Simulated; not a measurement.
# Zn2Te2N4H8, PBE: a self-consistent calculation at fixed positions

Program: an electronic-structure code (development build), plane waves with its own PAW datasets. The cell comes from a database entry, at a slightly scaled volume.

## Input

Lengths are in Å, energies in eV and positions fractional. Keys for the starting density, mixing and convergence are left out.

```yaml
crystal:
  lattice:
    - [4.249195, 0.0, 0.0]
    - [0.0, 6.949852, 0.0]
    - [-1.140636, 0.0, 7.260747]
  atoms:
    - { symbol: Zn, position: [0.7668, 0.9555, 0.5505] }
    - { symbol: Zn, position: [0.2332, 0.4555, 0.4495] }
    - { symbol: Te, position: [0.78305, 0.3284, 0.62736] }
    - { symbol: Te, position: [0.21695, 0.8284, 0.37264] }
    - { symbol: "N", position: [0.831, 0.836, 0.8168] }
    - { symbol: "N", position: [0.169, 0.336, 0.1832] }
    - { symbol: H, position: [0.812, 0.689093, 0.805491] }
    - { symbol: H, position: [0.188, 0.189093, 0.194509] }
    - { symbol: H, position: [0.057964, 0.866337, 0.880531] }
    - { symbol: H, position: [0.942036, 0.366337, 0.119469] }
    - { symbol: "N", position: [0.606, 0.904, 0.9323] }
    - { symbol: "N", position: [0.394, 0.404, 0.0677] }
    - { symbol: H, position: [0.602, 0.0404, 0.9186] }
    - { symbol: H, position: [0.398, 0.5404, 0.0814] }
    - { symbol: H, position: [0.7532, 0.8815, 0.0581] }
    - { symbol: H, position: [0.2468, 0.3815, 0.9419] }
kpoints:
  mp_grid: { grid: [4, 3, 3], shift: [0.5, 0.5, 0.0] }
magnetization:
  spin_polarized: false
scf:
  occupations: { method: fermi_dirac }
  lower_state_search: "off"
hamiltonian:
  pseudopotentials: { kind: paw }
  xc: pbe
basis:
  ecutwfc: 420
```

## Result

- Free energy: -22263.5721 eV per cell, -1391.4733 eV per atom (its zero depends on the PAW datasets)
- Energy extrapolated to zero smearing: -22263.5721 eV per cell
- Valence electrons: 84
- k-points at the start of the run: 12
- Spin: not polarised

Electrons near each atom are the smooth valence density's integral over a sphere (radii in Å: Zn 1.40, Te 1.40, N 1.02, H 0.66). The spheres may overlap, only waves up to 11 Å⁻¹ are summed, and the values aren't ionic charges.

| Atom | Electrons |
|---|---|
| Zn 1 | 11.32 |
| Zn 2 | 11.32 |
| Te 3 | 14.23 |
| Te 4 | 14.23 |
| N 5 | 5.49 |
| N 6 | 5.49 |
| H 7 | 0.95 |
| H 8 | 0.95 |
| H 9 | 0.95 |
| H 10 | 0.95 |
| N 11 | 5.50 |
| N 12 | 5.50 |
| H 13 | 1.10 |
| H 14 | 1.10 |
| H 15 | 0.93 |
| H 16 | 0.93 |

Long-wave Fourier components of the smooth valence density, as its integral over the cell times exp(-iG·r), in electrons:

| h k l | d, Å | Re | Im |
|---|---|---|---|
| 0 0 1 | 7.261 | -23.9 | 0.00 |
| 0 1 1 | 5.021 | 4.24 | 4.89 |
| 0 1 -1 | 5.021 | -4.24 | -4.89 |
| 1 0 0 | 4.198 | 5.17 | 0.00 |
| 1 0 -1 | 3.906 | 21.7 | 0.00 |
| 0 0 2 | 3.630 | 15.0 | 0.00 |
| 1 1 0 | 3.593 | 4.04 | 15.7 |
| 1 -1 0 | 3.593 | -4.04 | 15.7 |
| 0 2 0 | 3.475 | 2.88 | 42.1 |
| 1 0 1 | 3.412 | -37.2 | 0.00 |
| 1 1 -1 | 3.405 | -13.1 | -2.44 |
| 1 -1 -1 | 3.405 | 13.1 | -2.44 |
| 0 1 2 | 3.218 | -23.1 | 7.48 |
| 0 1 -2 | 3.218 | 23.1 | -7.48 |

This state isn't known to be the ground state.
